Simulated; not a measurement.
# CO, PBE0: a self-consistent calculation at fixed positions

Program: an electronic-structure code (development build), plane waves with its own PAW datasets. The system is an isolated atom, molecule or cluster in a periodic box.

## Input

Lengths are in Å, energies in eV and positions fractional. Keys for the starting density, mixing and convergence are left out.

```yaml
crystal:
  lattice:
    - [10.772419, 0.0, 0.0]
    - [0.0, 8.87912, 0.0]
    - [0.0, 0.0, 9.6037]
  atoms:
    - { symbol: C, position: [0.565613432, 0.493414149, 0.518018034], spin: 1.0 }
    - { symbol: O, position: [0.434386568, 0.506585851, 0.481981966], spin: 1.0 }
kpoints:
  mp_grid: { grid: [1, 1, 1], shift: [0, 0, 0] }
magnetization:
  spin_polarized: true
scf:
  occupations: { method: gaussian, width: 0.121 }
hamiltonian:
  pseudopotentials: { kind: paw }
  xc: pbe0
basis:
  ecutwfc: 420
```

## Result

- Free energy: -812.9081 eV per cell, -406.4540 eV per atom (its zero depends on the PAW datasets)
- Valence electrons: 10
- k-points at the start of the run: 1
- Spin: collinear, with every site's spin moment under 0.01 μB

Electrons near each atom are the smooth valence density's integral over a sphere (radii in Å: C 1.06, O 0.95). The spheres may overlap, only waves up to 11 Å⁻¹ are summed, and the values aren't ionic charges.

| Atom | Electrons |
|---|---|
| C 1 | 3.33 |
| O 2 | 5.49 |

Long-wave Fourier components of the smooth valence density, as its integral over the cell times exp(-iG·r), in electrons:

| h k l | d, Å | Re | Im |
|---|---|---|---|
| 1 0 0 | 10.772 | -8.79 | -0.95 |
| 0 0 1 | 9.604 | -9.47 | -0.26 |
| 0 1 0 | 8.879 | -9.46 | 0.10 |
| 1 0 1 | 7.169 | 7.90 | 1.19 |
| 1 0 -1 | 7.169 | 8.76 | 0.68 |
| 1 1 0 | 6.852 | 8.47 | 0.84 |
| 1 -1 0 | 6.852 | 8.16 | 1.03 |
| 0 1 1 | 6.520 | 9.01 | 0.17 |
| 0 1 -1 | 6.520 | 8.92 | -0.35 |
| 1 1 1 | 5.578 | -7.67 | -1.08 |
| 1 1 -1 | 5.578 | -8.41 | -0.58 |
| 1 -1 1 | 5.578 | -7.29 | -1.26 |
| 1 -1 -1 | 5.578 | -8.19 | -0.77 |
| 2 0 0 | 5.386 | 5.76 | 1.79 |

This state isn't known to be the ground state.
